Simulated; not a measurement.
# H8Rh2Mg4, PBEsol +U: a self-consistent calculation at fixed positions

Program: an electronic-structure code (development build), plane waves with its own PAW datasets. The cell is a slab in vacuum. It was generated, and needn't be a real material.

## Input

Lengths are in Å, energies in eV and positions fractional. Keys for the starting density, mixing and convergence are left out.

```yaml
crystal:
  lattice:
    - [4.67329, 0.0, 0.0]
    - [0.107633, -5.286837, 0.0]
    - [0.0, 0.0, 20.72125679]
  atoms:
    - { symbol: H, position: [0.533033, 0.747433, 0.43605868] }
    - { symbol: H, position: [0.014702, 0.392694, 0.57015634] }
    - { symbol: H, position: [0.479258, 0.446355, 0.56947689] }
    - { symbol: H, position: [0.983723, 0.782115, 0.42647063] }
    - { symbol: Rh, position: [0.767561, 0.919155, 0.46772183], spin: 1.0 }
    - { symbol: Rh, position: [0.240617, 0.226372, 0.53222038], spin: 1.0 }
    - { symbol: H, position: [0.766481, 0.165319, 0.41020678] }
    - { symbol: H, position: [0.234066, 0.03796, 0.58054567] }
    - { symbol: H, position: [0.239896, 0.42425, 0.46559992] }
    - { symbol: H, position: [0.76137, 0.757964, 0.52762511] }
    - { symbol: Mg, position: [0.761919, 0.46898, 0.47331909] }
    - { symbol: Mg, position: [0.253131, 0.739236, 0.51017262] }
    - { symbol: Mg, position: [0.25827, 0.081231, 0.41151492] }
    - { symbol: Mg, position: [0.734557, 0.095508, 0.58979322] }
kpoints:
  mp_grid: { grid: [4, 4, 1], shift: [0.5, 0.5, 0.0] }
magnetization:
  spin_polarized: true
scf:
  occupations: { method: fermi_dirac }
  lower_state_search: "off"
hamiltonian:
  pseudopotentials: { kind: paw }
  xc: pbesol
  hubbard:
    projectors: all-electron-ortho-atomic
    sites: [{ l: d, u_eff: 1.33, site: 4 }, { l: d, u_eff: 1.33, site: 5 }]
efield:
  axis: 3
  dipole_correction: true
basis:
  ecutwfc: 420
```

## Result

- Free energy: -20450.1876 eV per cell, -1460.7277 eV per atom (its zero depends on the PAW datasets)
- Energy extrapolated to zero smearing: -20450.1186 eV per cell
- Valence electrons: 82
- k-points at the start of the run: 8
- Spin: collinear
- Total spin moment of the cell: about 0.2 μB

Electrons near each atom are the smooth valence density's integral over a sphere (radii in Å: H 0.66, Rh 1.40, Mg 1.40). The spheres may overlap, only waves up to 11 Å⁻¹ are summed, and the values aren't ionic charges. The spin moments are the program's own, from other spheres that don't overlap.

| Atom | Electrons | Spin moment, μB |
|---|---|---|
| H 1 | 0.74 | 0.00 |
| H 2 | 0.71 | 0.00 |
| H 3 | 0.62 | 0.00 |
| H 4 | 0.78 | 0.00 |
| Rh 5 | 17.15 | 0.01 |
| Rh 6 | 17.01 | 0.00 |
| H 7 | 0.64 | 0.00 |
| H 8 | 0.85 | 0.00 |
| H 9 | 0.69 | 0.00 |
| H 10 | 0.79 | 0.00 |
| Mg 11 | 9.28 | 0.00 |
| Mg 12 | 9.32 | 0.00 |
| Mg 13 | 8.99 | 0.01 |
| Mg 14 | 8.93 | 0.00 |

Long-wave Fourier components of the smooth valence density, as its integral over the cell times exp(-iG·r), in electrons:

| h k l | d, Å | Re | Im |
|---|---|---|---|
| 0 0 1 | 20.721 | -76.6 | -1.03 |
| 0 0 2 | 10.361 | 62.1 | 1.97 |
| 0 0 3 | 6.907 | -43.0 | -2.74 |
| 0 1 0 | 5.287 | 19.6 | -8.99 |
| 0 0 4 | 5.180 | 24.3 | 3.32 |
| 0 1 1 | 5.123 | -12.6 | 6.05 |
| 0 1 -1 | 5.123 | -21.4 | 8.65 |
| 0 1 2 | 4.709 | 2.08 | -0.66 |
| 0 1 -2 | 4.709 | 18.5 | -5.36 |
| 1 0 0 | 4.672 | 1.91 | -0.10 |
| 1 0 1 | 4.558 | -2.36 | -0.28 |
| 1 0 -1 | 4.558 | -1.57 | 0.76 |
| 1 0 2 | 4.259 | 1.03 | 0.30 |
| 1 0 -2 | 4.259 | 3.18 | -1.53 |

This state isn't known to be the ground state.
